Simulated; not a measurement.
# Ga20Mn8, PBE: a self-consistent calculation at fixed positions

Program: an electronic-structure code (development build), plane waves with its own PAW datasets. The cell is strained, with displaced atoms. It was generated, and needn't be a real material.

## Input

Lengths are in Å, energies in eV and positions fractional. Keys for the starting density, mixing and convergence are left out.

```yaml
crystal:
  lattice:
    - [8.63238, 0.003613, 0.136833]
    - [0.003613, 8.885547, -0.007918]
    - [0.083697, -0.004843, 5.257573]
  atoms:
    - { symbol: Ga, position: [0.479053, 0.979119, 0.995266] }
    - { symbol: Ga, position: [0.512952, 0.025226, 0.52759] }
    - { symbol: Ga, position: [0.015117, 0.506264, 0.007472] }
    - { symbol: Ga, position: [0.006504, 0.50692, 0.480209] }
    - { symbol: Ga, position: [0.220342, 0.052212, 0.017178] }
    - { symbol: Ga, position: [0.20905, 0.087526, 0.510274] }
    - { symbol: Ga, position: [0.919199, 0.185189, 0.033524] }
    - { symbol: Ga, position: [0.922436, 0.18189, 0.487547] }
    - { symbol: Ga, position: [0.806463, 0.926142, 0.015123] }
    - { symbol: Ga, position: [0.813249, 0.967547, 0.493139] }
    - { symbol: Ga, position: [0.078758, 0.803252, 0.007355] }
    - { symbol: Ga, position: [0.057294, 0.800522, 0.546089] }
    - { symbol: Ga, position: [0.699057, 0.446828, 0.973959] }
    - { symbol: Ga, position: [0.695177, 0.421902, 0.471191] }
    - { symbol: Ga, position: [0.448825, 0.296217, 0.991907] }
    - { symbol: Ga, position: [0.428246, 0.315818, 0.495741] }
    - { symbol: Ga, position: [0.282889, 0.547758, 0.996442] }
    - { symbol: Ga, position: [0.330368, 0.562092, 0.51016] }
    - { symbol: Ga, position: [0.579776, 0.72726, 0.982439] }
    - { symbol: Ga, position: [0.559627, 0.722788, 0.507727] }
    - { symbol: Mn, position: [0.684871, 0.163289, 0.236137] }
    - { symbol: Mn, position: [0.688965, 0.183676, 0.757339] }
    - { symbol: Mn, position: [0.817343, 0.679543, 0.198715] }
    - { symbol: Mn, position: [0.829797, 0.679484, 0.741343] }
    - { symbol: Mn, position: [0.357383, 0.821841, 0.244057] }
    - { symbol: Mn, position: [0.312883, 0.832392, 0.789337] }
    - { symbol: Mn, position: [0.199768, 0.307181, 0.296273] }
    - { symbol: Mn, position: [0.214732, 0.323244, 0.708548] }
kpoints:
  mp_grid: { grid: [2, 2, 4], shift: [0.5, 0.0, 0.0] }
magnetization:
  spin_polarized: false
scf:
  occupations: { method: cold, width: 0.0414 }
  lower_state_search: "off"
hamiltonian:
  pseudopotentials: { kind: paw }
  xc: pbe
basis:
  ecutwfc: 420
```

## Result

- Free energy: -106844.3325 eV per cell, -3815.8690 eV per atom (its zero depends on the PAW datasets)
- Energy extrapolated to zero smearing: -106844.3314 eV per cell
- Valence electrons: 380
- k-points at the start of the run: 8
- Spin: not polarised

Electrons near each atom are the smooth valence density's integral over a sphere (radii in Å: Ga 1.40, Mn 1.40). The spheres may overlap, only waves up to 11 Å⁻¹ are summed, and the values aren't ionic charges.

| Atom | Electrons |
|---|---|
| Ga 1 | 12.78 |
| Ga 2 | 12.40 |
| Ga 3 | 12.30 |
| Ga 4 | 12.20 |
| Ga 5 | 12.34 |
| Ga 6 | 12.45 |
| Ga 7 | 12.32 |
| Ga 8 | 12.55 |
| Ga 9 | 12.38 |
| Ga 10 | 12.52 |
| Ga 11 | 12.41 |
| Ga 12 | 12.20 |
| Ga 13 | 12.23 |
| Ga 14 | 12.14 |
| Ga 15 | 12.31 |
| Ga 16 | 12.80 |
| Ga 17 | 12.21 |
| Ga 18 | 12.31 |
| Ga 19 | 12.46 |
| Ga 20 | 12.29 |
| Mn 21 | 14.97 |
| Mn 22 | 14.89 |
| Mn 23 | 14.80 |
| Mn 24 | 14.79 |
| Mn 25 | 14.90 |
| Mn 26 | 14.96 |
| Mn 27 | 15.07 |
| Mn 28 | 15.19 |

Long-wave Fourier components of the smooth valence density, as its integral over the cell times exp(-iG·r), in electrons:

| h k l | d, Å | Re | Im |
|---|---|---|---|
| 0 1 0 | 8.886 | 7.81 | -1.54 |
| 1 0 0 | 8.629 | -8.17 | -0.16 |
| 1 1 0 | 6.193 | -14.6 | 8.92 |
| 1 -1 0 | 6.188 | -10.4 | 0.69 |
| 0 0 1 | 5.256 | 2.15 | 1.02 |
| 1 0 1 | 4.553 | 3.90 | 1.85 |
| 0 1 -1 | 4.527 | 10.6 | 21.3 |
| 0 1 1 | 4.520 | -1.44 | 17.7 |
| 0 2 0 | 4.443 | -26.9 | -0.30 |
| 1 0 -1 | 4.427 | -5.98 | 8.55 |
| 2 0 0 | 4.315 | -36.0 | 14.7 |
| 1 -1 1 | 4.054 | -2.29 | -11.8 |
| 1 1 1 | 4.050 | -5.94 | -4.50 |
| 1 1 -1 | 3.965 | 5.98 | -7.87 |

This state isn't known to be the ground state.
